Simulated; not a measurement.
# Rb2ScF6Na, a composed functional: a self-consistent calculation at fixed positions

Program: an electronic-structure code (development build), plane waves with its own PAW datasets. The cell is a known structure type with other elements put in, at an estimated volume. It was generated, and needn't be a real material.

## Input

Lengths are in Å, energies in eV and positions fractional. Keys for the starting density, mixing and convergence are left out.

```yaml
crystal:
  lattice:
    - [0.0, 4.350785, 4.350785]
    - [4.350785, 0.0, 4.350785]
    - [4.350785, 4.350785, 0.0]
  atoms:
    - { symbol: Rb, position: [0.25, 0.25, 0.25] }
    - { symbol: Rb, position: [0.75, 0.75, 0.75] }
    - { symbol: Sc, position: [0.0, 0.0, 0.0] }
    - { symbol: F, position: [0.7658, 0.2342, 0.2342] }
    - { symbol: F, position: [0.2342, 0.7658, 0.2342] }
    - { symbol: F, position: [0.2342, 0.7658, 0.7658] }
    - { symbol: F, position: [0.7658, 0.2342, 0.7658] }
    - { symbol: F, position: [0.2342, 0.2342, 0.7658] }
    - { symbol: F, position: [0.7658, 0.7658, 0.2342] }
    - { symbol: Na, position: [0.5, 0.5, 0.5] }
kpoints:
  mp_grid: { grid: [4, 4, 4], shift: [0.0, 0.0, 0.0] }
magnetization:
  spin_polarized: false
scf:
  occupations: { method: methfessel_paxton, width: 0.0382 }
  lower_state_search: "off"
hamiltonian:
  pseudopotentials: { kind: paw }
  xc:
    exchange: { pbe: { weight: 1.0, kappa: 1.127, mu: 0.2559 } }
    correlation: { pbe: { weight: 1.0, beta: 0.0333 } }
basis:
  ecutwfc: 420
```

## Result

- Free energy: -15174.9113 eV per cell, -1517.4911 eV per atom (its zero depends on the PAW datasets)
- Energy extrapolated to zero smearing: -15174.9113 eV per cell
- Valence electrons: 80
- k-points at the start of the run: 8
- Spin: not polarised

Electrons near each atom are the smooth valence density's integral over a sphere (radii in Å: Rb 1.40, Sc 1.40, F 0.96, Na 1.40). The spheres may overlap, only waves up to 11 Å⁻¹ are summed, and the values aren't ionic charges.

| Atom | Electrons |
|---|---|
| Rb 1 | 7.46 |
| Rb 2 | 7.46 |
| Sc 3 | 10.09 |
| F 4 | 6.73 |
| F 5 | 6.73 |
| F 6 | 6.73 |
| F 7 | 6.73 |
| F 8 | 6.73 |
| F 9 | 6.73 |
| Na 10 | 8.39 |

Long-wave Fourier components of the smooth valence density, as its integral over the cell times exp(-iG·r), in electrons:

| h k l | d, Å | Re | Im |
|---|---|---|---|
| 0 0 1 | 5.024 | 4.56 | 0.00 |
| 0 1 0 | 5.024 | 4.56 | 0.00 |
| 1 0 0 | 5.024 | 4.56 | 0.00 |
| 1 1 1 | 5.024 | 4.56 | 0.00 |
| 0 1 1 | 4.351 | 16.5 | 0.00 |
| 1 0 1 | 4.351 | 16.5 | 0.00 |
| 1 1 0 | 4.351 | 16.5 | 0.00 |
| 0 1 -1 | 3.076 | 10.9 | 0.00 |
| 1 0 -1 | 3.076 | 10.9 | 0.00 |
| 1 1 2 | 3.076 | 10.9 | 0.00 |
| 1 2 1 | 3.076 | 10.9 | 0.00 |
| 1 -1 0 | 3.076 | 10.9 | 0.00 |
| 2 1 1 | 3.076 | 10.9 | 0.00 |
| 0 1 2 | 2.624 | -1.69 | 0.00 |

This state isn't known to be the ground state.
